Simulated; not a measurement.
# AuOK3, r2SCANh: a self-consistent calculation at fixed positions

Program: an electronic-structure code (development build), plane waves with its own PAW datasets. The cell is strained, with displaced atoms. It was generated, and needn't be a real material.

## Input

Lengths are in Å, energies in eV and positions fractional. Keys for the starting density, mixing and convergence are left out.

```yaml
crystal:
  lattice:
    - [5.222472, -0.00166, 0.00164]
    - [-0.00166, 5.216015, -0.001916]
    - [0.00164, -0.001916, 5.222805]
  atoms:
    - { symbol: Au, position: [0.003361, 0.986784, 0.012668] }
    - { symbol: O, position: [0.494169, 0.528729, 0.500825] }
    - { symbol: K, position: [0.493803, 0.505237, 0.99152] }
    - { symbol: K, position: [0.979567, 0.50118, 0.48921] }
    - { symbol: K, position: [0.499703, 0.99005, 0.483273] }
kpoints:
  mp_grid: { grid: [2, 2, 2], shift: [0, 0, 0] }
magnetization:
  spin_polarized: false
scf:
  occupations: { method: methfessel_paxton, width: 0.0762 }
hamiltonian:
  pseudopotentials: { kind: paw }
  xc: r2scanh
basis:
  ecutwfc: 500
```

## Result

The hybrid ran on the mesh above. Its free energy and density were then corrected to a 4×4×4 mesh, by adding the change that an r2SCAN run showed between the two meshes.

- Free energy: -18359.3851 eV per cell, -3671.8770 eV per atom (its zero depends on the PAW datasets)
- Valence electrons: 52
- k-points at the start of the run: 8
- Spin: not polarised

Electrons near each atom are the smooth valence density's integral over a sphere (radii in Å: Au 1.40, O 0.95, K 1.40). The spheres may overlap, only waves up to 11 Å⁻¹ are summed, and the values aren't ionic charges.

| Atom | Electrons |
|---|---|
| Au 1 | 17.80 |
| O 2 | 5.60 |
| K 3 | 7.88 |
| K 4 | 7.88 |
| K 5 | 7.91 |

Long-wave Fourier components of the smooth valence density, as the integral over the cell of the density times exp(-iG·r), in electrons:

| h k l | d, Å | Re | Im |
|---|---|---|---|
| 0 0 1 | 5.223 | 3.10 | -2.12 |
| 1 0 0 | 5.223 | 3.05 | 0.04 |
| 0 1 0 | 5.216 | 3.14 | 3.13 |
| 1 0 1 | 3.694 | 13.3 | -2.28 |
| 0 1 -1 | 3.692 | 13.0 | 1.65 |
| 1 0 -1 | 3.692 | 13.2 | 0.16 |
| 1 -1 0 | 3.692 | 13.1 | -0.31 |
| 1 1 0 | 3.689 | 13.2 | -0.94 |
| 0 1 1 | 3.689 | 13.2 | -1.67 |
| 1 -1 1 | 3.016 | 22.3 | -1.25 |
| 1 1 -1 | 3.014 | 22.4 | 2.12 |
| 1 -1 -1 | 3.013 | 22.5 | -1.70 |
| 1 1 1 | 3.013 | 22.4 | 2.57 |
| 0 0 2 | 2.611 | 27.3 | 0.30 |

This state isn't known to be the ground state.
